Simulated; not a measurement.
# As4Ag2Nd2, PBE +U: a self-consistent calculation at fixed positions

Program: an electronic-structure code (development build), plane waves with its own PAW datasets. The cell is strained, with displaced atoms. It was generated, and needn't be a real material.

## Input

Lengths are in Å, energies in eV and positions fractional. Keys for the starting density, mixing and convergence are left out.

```yaml
crystal:
  lattice:
    - [4.069853, -0.014719, 0.007723]
    - [-0.014864, 4.150666, 0.019752]
    - [0.020214, 0.051193, 10.58579]
  atoms:
    - { symbol: As, position: [0.258036, 0.283305, 0.161193] }
    - { symbol: As, position: [0.749407, 0.718497, 0.815855] }
    - { symbol: Ag, position: [0.197165, 0.69471, 0.982339] }
    - { symbol: Ag, position: [0.734261, 0.218885, 0.982195] }
    - { symbol: Nd, position: [0.240745, 0.304429, 0.728875], spin: 3.0 }
    - { symbol: Nd, position: [0.773822, 0.744281, 0.268789], spin: -3.0 }
    - { symbol: As, position: [0.299111, 0.67515, 0.479088] }
    - { symbol: As, position: [0.748773, 0.261287, 0.484971] }
kpoints:
  mp_grid: { grid: [5, 4, 2], shift: [0.5, 0.5, 0.0] }
magnetization:
  spin_polarized: true
scf:
  occupations: { method: fermi_dirac }
hamiltonian:
  pseudopotentials: { kind: paw }
  xc: pbe
  hubbard:
    sites: [{ species: Nd, l: f, u_eff: 5.83 }]
    projectors: all-electron-ortho-atomic
basis:
  ecutwfc: 420
```

## Result

- Free energy: -49271.2567 eV per cell, -6158.9071 eV per atom (its zero depends on the PAW datasets)
- Energy extrapolated to zero smearing: -49271.2139 eV per cell
- Valence electrons: 126
- k-points at the start of the run: 20
- Spin: collinear
- Total spin moment of the cell: about -0.1 μB

Electrons near each atom are the smooth valence density's integral over a sphere (radii in Å: As 1.40, Ag 1.40, Nd 1.40). The spheres may overlap, only waves up to 11 Å⁻¹ are summed, and the values aren't ionic charges. The spin moments are the program's own, from other spheres that don't overlap.

| Atom | Electrons | Spin moment, μB |
|---|---|---|
| As 1 | 14.11 | 0.02 |
| As 2 | 14.24 | -0.02 |
| Ag 3 | 18.21 | 0.00 |
| Ag 4 | 18.14 | 0.00 |
| Nd 5 | 11.46 | 2.99 |
| Nd 6 | 11.46 | -3.01 |
| As 7 | 14.01 | 0.00 |
| As 8 | 13.97 | 0.00 |

Long-wave Fourier components of the smooth valence density, as its integral over the cell times exp(-iG·r), in electrons:

| h k l | d, Å | Re | Im |
|---|---|---|---|
| 0 0 1 | 10.585 | 17.9 | 1.75 |
| 0 0 2 | 5.293 | 22.4 | 10.7 |
| 0 1 0 | 4.150 | -16.7 | -1.33 |
| 1 0 0 | 4.070 | 0.92 | 1.26 |
| 0 1 1 | 3.877 | -1.40 | -2.82 |
| 0 1 -1 | 3.852 | 5.64 | 1.30 |
| 1 0 1 | 3.804 | 1.90 | -0.69 |
| 1 0 -1 | 3.794 | 10.7 | -1.75 |
| 0 0 3 | 3.529 | -10.1 | -2.70 |
| 0 1 2 | 3.281 | -23.1 | -5.56 |
| 0 1 -2 | 3.251 | 18.4 | -3.89 |
| 1 0 2 | 3.232 | -21.7 | -0.82 |
| 1 0 -2 | 3.220 | 18.8 | -1.58 |
| 1 -1 0 | 2.916 | -10.4 | 8.53 |

This state isn't known to be the ground state. An open f shell has many self-consistent states, and a run often ends in a higher one.
